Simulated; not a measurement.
# O6La2V2, r2SCAN +U: a self-consistent calculation at fixed positions

Program: an electronic-structure code (development build), plane waves with its own PAW datasets. The cell matches entry 4124856 of the Crystallography Open Database, at 1.022 times its volume per atom.

## Input

Lengths are in Å, energies in eV and positions fractional. Keys for the starting density, mixing and convergence are left out.

```yaml
crystal:
  lattice:
    - [3.93859792, 0.0, 0.0]
    - [0.0, 7.87719584, 0.0]
    - [0.0, 0.0, 3.93859792]
  atoms:
    - { symbol: O, position: [0.5, 0.25, 0.0] }
    - { symbol: O, position: [0.5, 0.75, 0.0] }
    - { symbol: O, position: [0.0, 0.25, 0.5] }
    - { symbol: O, position: [0.0, 0.75, 0.5] }
    - { symbol: O, position: [0.5, 0.0, 0.5] }
    - { symbol: O, position: [0.5, 0.5, 0.5] }
    - { symbol: La, position: [0.0, 0.0, 0.0] }
    - { symbol: La, position: [0.0, 0.5, 0.0] }
    - { symbol: V, position: [0.5, 0.25, 0.5], spin: 2.0 }
    - { symbol: V, position: [0.5, 0.75, 0.5], spin: -2.0 }
kpoints:
  mp_grid: { grid: [5, 3, 5], shift: [0.5, 0.0, 0.5] }
magnetization:
  spin_polarized: true
scf:
  occupations: { method: fermi_dirac }
hamiltonian:
  pseudopotentials: { kind: paw }
  xc: r2scan
  hubbard:
    projectors: all-electron-ortho-atomic
    sites: [{ species: V, l: d, u: 6.59, j: 0.46 }]
basis:
  ecutwfc: 500
```

## Result

- Free energy: -21784.9357 eV per cell, -2178.4936 eV per atom (its zero depends on the PAW datasets)
- Energy extrapolated to zero smearing: -21784.9357 eV per cell
- Valence electrons: 84
- k-points at the start of the run: 38 (the crystal's symmetry wasn't imposed)
- Spin: collinear
- Total spin moment of the cell: about 0.0 μB

Electrons near each atom are the smooth valence density's integral over a sphere (radii in Å: O 0.95, La 1.40, V 1.40). The spheres may overlap, only waves up to 11 Å⁻¹ are summed, and the values aren't ionic charges. The spin moments are the program's own, from other spheres that don't overlap.

| Atom | Electrons | Spin moment, μB |
|---|---|---|
| O 1 | 5.80 | 0.01 |
| O 2 | 5.80 | -0.01 |
| O 3 | 5.80 | 0.01 |
| O 4 | 5.80 | -0.01 |
| O 5 | 5.80 | 0.00 |
| O 6 | 5.80 | 0.00 |
| La 7 | 8.04 | 0.00 |
| La 8 | 8.04 | 0.00 |
| V 9 | 13.07 | 1.52 |
| V 10 | 13.07 | -1.52 |

Long-wave Fourier components of the smooth valence density, as the integral over the cell of the density times exp(-iG·r), in electrons:

| h k l | d, Å | Re | Im |
|---|---|---|---|
| 0 0 1 | 3.939 | -18.2 | 0.00 |
| 0 2 0 | 3.939 | -18.2 | 0.00 |
| 1 0 0 | 3.939 | -18.2 | 0.00 |
| 0 1 1 | 3.523 | 0.00 | 0.04 |
| 0 1 -1 | 3.523 | 0.00 | -0.04 |
| 0 2 1 | 2.785 | 13.8 | 0.00 |
| 0 2 -1 | 2.785 | 13.8 | 0.00 |
| 1 0 1 | 2.785 | 13.8 | 0.00 |
| 1 0 -1 | 2.785 | 13.8 | 0.00 |
| 1 2 0 | 2.785 | 13.7 | 0.00 |
| 1 -2 0 | 2.785 | 13.9 | 0.00 |
| 1 1 1 | 2.626 | 0.00 | 0.05 |
| 1 1 -1 | 2.626 | 0.00 | -0.05 |
| 1 -1 1 | 2.626 | 0.00 | -0.08 |

This state isn't known to be the ground state.
